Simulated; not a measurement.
# P3H2Ho2, PBE: a self-consistent calculation at fixed positions

Program: an electronic-structure code (development build), plane waves with its own PAW datasets. The cell is a known structure type with other elements put in, at an estimated volume. It was generated, and needn't be a real material.

## Input

Lengths are in Å, energies in eV and positions fractional. Keys for the starting density, mixing and convergence are left out.

```yaml
crystal:
  lattice:
    - [0.0, 3.43589713, 0.0]
    - [6.01020634, -1.71794807, 0.0]
    - [2.15690622, 0.0, -5.44688412]
  atoms:
    - { symbol: P, position: [0.7501, 0.5002, 0.7278] }
    - { symbol: P, position: [0.2499, 0.4998, 0.2722] }
    - { symbol: P, position: [0.0, 0.0, 0.0] }
    - { symbol: H, position: [0.1511, 0.3022, 0.6689] }
    - { symbol: H, position: [0.8489, 0.6978, 0.3311] }
    - { symbol: Ho, position: [0.3902, 0.7804, 0.8301], spin: 4.0 }
    - { symbol: Ho, position: [0.6098, 0.2196, 0.1699], spin: -4.0 }
kpoints:
  mp_grid: { grid: [6, 3, 4], shift: [0.0, 0.0, 0.0] }
magnetization:
  spin_polarized: true
scf:
  occupations: { method: fermi_dirac, width: 0.1171 }
hamiltonian:
  pseudopotentials: { kind: paw }
  xc: pbe
basis:
  ecutwfc: 420
```

## Result

- Free energy: -24935.7820 eV per cell, -3562.2546 eV per atom (its zero depends on the PAW datasets)
- Energy extrapolated to zero smearing: -24935.6258 eV per cell
- Valence electrons: 59
- k-points at the start of the run: 38
- Spin: collinear
- Total spin moment of the cell: about 0.0 μB

Electrons near each atom are the smooth valence density's integral over a sphere (radii in Å: P 1.39, H 0.66, Ho 1.40). The spheres may overlap, only waves up to 11 Å⁻¹ are summed, and the values aren't ionic charges. The spin moments are the program's own, from other spheres that don't overlap.

| Atom | Electrons | Spin moment, μB |
|---|---|---|
| P 1 | 4.55 | -0.01 |
| P 2 | 4.55 | 0.01 |
| P 3 | 4.77 | 0.00 |
| H 4 | 0.47 | 0.00 |
| H 5 | 0.47 | 0.00 |
| Ho 6 | 19.23 | 3.66 |
| Ho 7 | 19.23 | -3.66 |

Long-wave Fourier components of the smooth valence density, as its integral over the cell times exp(-iG·r), in electrons:

| h k l | d, Å | Re | Im |
|---|---|---|---|
| 0 1 0 | 5.588 | 2.41 | 0.00 |
| 0 0 1 | 5.447 | 19.4 | 0.00 |
| 0 1 1 | 4.907 | -20.5 | 0.00 |
| 0 1 -1 | 3.335 | 29.7 | 0.00 |
| 1 0 0 | 3.284 | -19.0 | 0.00 |
| 1 -1 0 | 3.284 | -19.1 | 0.00 |
| 0 2 1 | 2.969 | -19.3 | 0.00 |
| 1 0 1 | 2.958 | 3.62 | 0.00 |
| 1 -1 -1 | 2.958 | 3.60 | 0.00 |
| 0 1 2 | 2.905 | -20.5 | 0.00 |
| 0 2 0 | 2.794 | -20.3 | 0.00 |
| 0 0 2 | 2.723 | -15.4 | 0.00 |
| 1 0 -1 | 2.687 | -20.2 | 0.00 |
| 1 -1 1 | 2.687 | -20.2 | 0.00 |

This state isn't known to be the ground state. An open f shell has many self-consistent states, and a run often ends in a higher one.
